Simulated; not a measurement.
# PtCe3Co, PBEsol: a self-consistent calculation at fixed positions

Program: an electronic-structure code (development build), plane waves with its own PAW datasets. The cell is a known structure type with other elements put in, at an estimated volume. It was generated, and needn't be a real material.

## Input

Lengths are in Å, energies in eV and positions fractional. Keys for the starting density, mixing and convergence are left out.

```yaml
crystal:
  lattice:
    - [5.006828, 0.0, 0.0]
    - [0.0, 5.006828, 0.0]
    - [0.0, 0.0, 5.006828]
  atoms:
    - { symbol: Pt, position: [0.0, 0.0, 0.0] }
    - { symbol: Ce, position: [0.0, 0.5, 0.5] }
    - { symbol: Ce, position: [0.5, 0.0, 0.5] }
    - { symbol: Ce, position: [0.5, 0.5, 0.0] }
    - { symbol: Co, position: [0.5, 0.5, 0.5] }
kpoints:
  mp_grid: { grid: [4, 4, 4], shift: [0.0, 0.0, 0.0] }
magnetization:
  spin_polarized: false
scf:
  occupations: { method: fermi_dirac, width: 0.1052 }
  lower_state_search: "off"
hamiltonian:
  pseudopotentials: { kind: paw }
  xc: pbesol
basis:
  ecutwfc: 420
```

## Result

- Free energy: -36931.7596 eV per cell, -7386.3519 eV per atom (its zero depends on the PAW datasets)
- Energy extrapolated to zero smearing: -36931.4355 eV per cell
- Valence electrons: 71
- k-points at the start of the run: 10
- Spin: not polarised

Electrons near each atom are the smooth valence density's integral over a sphere (radii in Å: Pt 1.40, Ce 1.40, Co 1.39). The spheres may overlap, only waves up to 11 Å⁻¹ are summed, and the values aren't ionic charges.

| Atom | Electrons |
|---|---|
| Pt 1 | 16.73 |
| Ce 2 | 9.52 |
| Ce 3 | 9.52 |
| Ce 4 | 9.52 |
| Co 5 | 17.61 |

Long-wave Fourier components of the smooth valence density, as its integral over the cell times exp(-iG·r), in electrons:

| h k l | d, Å | Re | Im |
|---|---|---|---|
| 0 0 1 | 5.007 | -8.46 | 0.00 |
| 0 1 0 | 5.007 | -8.46 | 0.00 |
| 1 0 0 | 5.007 | -8.46 | 0.00 |
| 0 1 1 | 3.540 | 20.4 | 0.00 |
| 0 1 -1 | 3.540 | 20.4 | 0.00 |
| 1 0 1 | 3.540 | 20.4 | 0.00 |
| 1 0 -1 | 3.540 | 20.4 | 0.00 |
| 1 1 0 | 3.540 | 20.4 | 0.00 |
| 1 -1 0 | 3.540 | 20.4 | 0.00 |
| 1 1 1 | 2.891 | 10.8 | 0.00 |
| 1 1 -1 | 2.891 | 10.8 | 0.00 |
| 1 -1 1 | 2.891 | 10.8 | 0.00 |
| 1 -1 -1 | 2.891 | 10.8 | 0.00 |
| 0 0 2 | 2.503 | 29.7 | 0.00 |

This state isn't known to be the ground state.
